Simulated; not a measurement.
# NbP, PBE +U with spin-orbit coupling: a self-consistent calculation at fixed positions

Program: an electronic-structure code (development build), plane waves with its own PAW datasets. The cell is a known structure type with other elements put in, at an estimated volume, with no exact symmetry. It was generated, and needn't be a real material.

## Input

Lengths are in Å, energies in eV and positions fractional. Keys for the starting density, mixing and convergence are left out.

```yaml
crystal:
  lattice:
    - [0.0, 2.57873492, 2.57873492]
    - [2.57873492, 0.0, 2.57873492]
    - [2.57873492, 2.57873492, 0.0]
  atoms:
    - { symbol: Nb, position: [0.977571347, 0.982456215, 0.007423575] }
    - { symbol: P, position: [0.481714196, 0.504222873, 0.484184697] }
kpoints:
  mp_grid: { grid: [6, 6, 6], shift: [0.0, 0.0, 0.0] }
magnetization:
  noncollinear: true
  spin_orbit: true
scf:
  occupations: { method: fermi_dirac }
hamiltonian:
  pseudopotentials: { kind: paw_fr }
  xc: pbe
  hubbard:
    projectors: all-electron-ortho-atomic
    sites: [{ species: Nb, l: d, u_eff: 1.1 }]
basis:
  ecutwfc: 420
```

## Result

- Free energy: -5308.8256 eV per cell, -2654.4128 eV per atom (its zero depends on the PAW datasets)
- Energy extrapolated to zero smearing: -5308.7895 eV per cell
- Valence electrons: 18
- k-points at the start of the run: 112
- Spin: spinor wavefunctions, with every site's spin moment under 0.01 μB

Electrons near each atom are the smooth valence density's integral over a sphere (radii in Å: Nb 1.40, P 1.39). The spheres may overlap, only waves up to 11 Å⁻¹ are summed, and the values aren't ionic charges.

| Atom | Electrons |
|---|---|
| Nb 1 | 11.35 |
| P 2 | 4.93 |

Eigenvalues of the Hubbard occupation matrices (spin and orbital together):

- Nb 1 4d: 0.41 0.41 0.42 0.42 0.43 0.43 0.46 0.46 0.46 0.46

Long-wave Fourier components of the smooth valence density, as its integral over the cell times exp(-iG·r), in electrons:

| h k l | d, Å | Re | Im |
|---|---|---|---|
| 0 0 1 | 2.978 | 4.91 | -0.52 |
| 0 1 0 | 2.978 | 4.87 | 0.81 |
| 1 0 0 | 2.978 | 4.86 | 0.74 |
| 1 1 1 | 2.978 | 4.80 | 1.03 |
| 0 1 1 | 2.579 | 6.76 | 0.44 |
| 1 0 1 | 2.579 | 6.71 | 0.78 |
| 1 1 0 | 2.579 | 6.59 | 1.49 |
| 0 1 -1 | 1.823 | 3.11 | 0.45 |
| 1 0 -1 | 1.823 | 3.09 | 0.56 |
| 1 1 2 | 1.823 | 3.11 | 0.51 |
| 1 2 1 | 1.823 | 3.00 | 0.95 |
| 1 -1 0 | 1.823 | 3.15 | 0.11 |
| 2 1 1 | 1.823 | 2.96 | 1.06 |
| 0 1 2 | 1.555 | 2.22 | 0.05 |

This state isn't known to be the ground state.
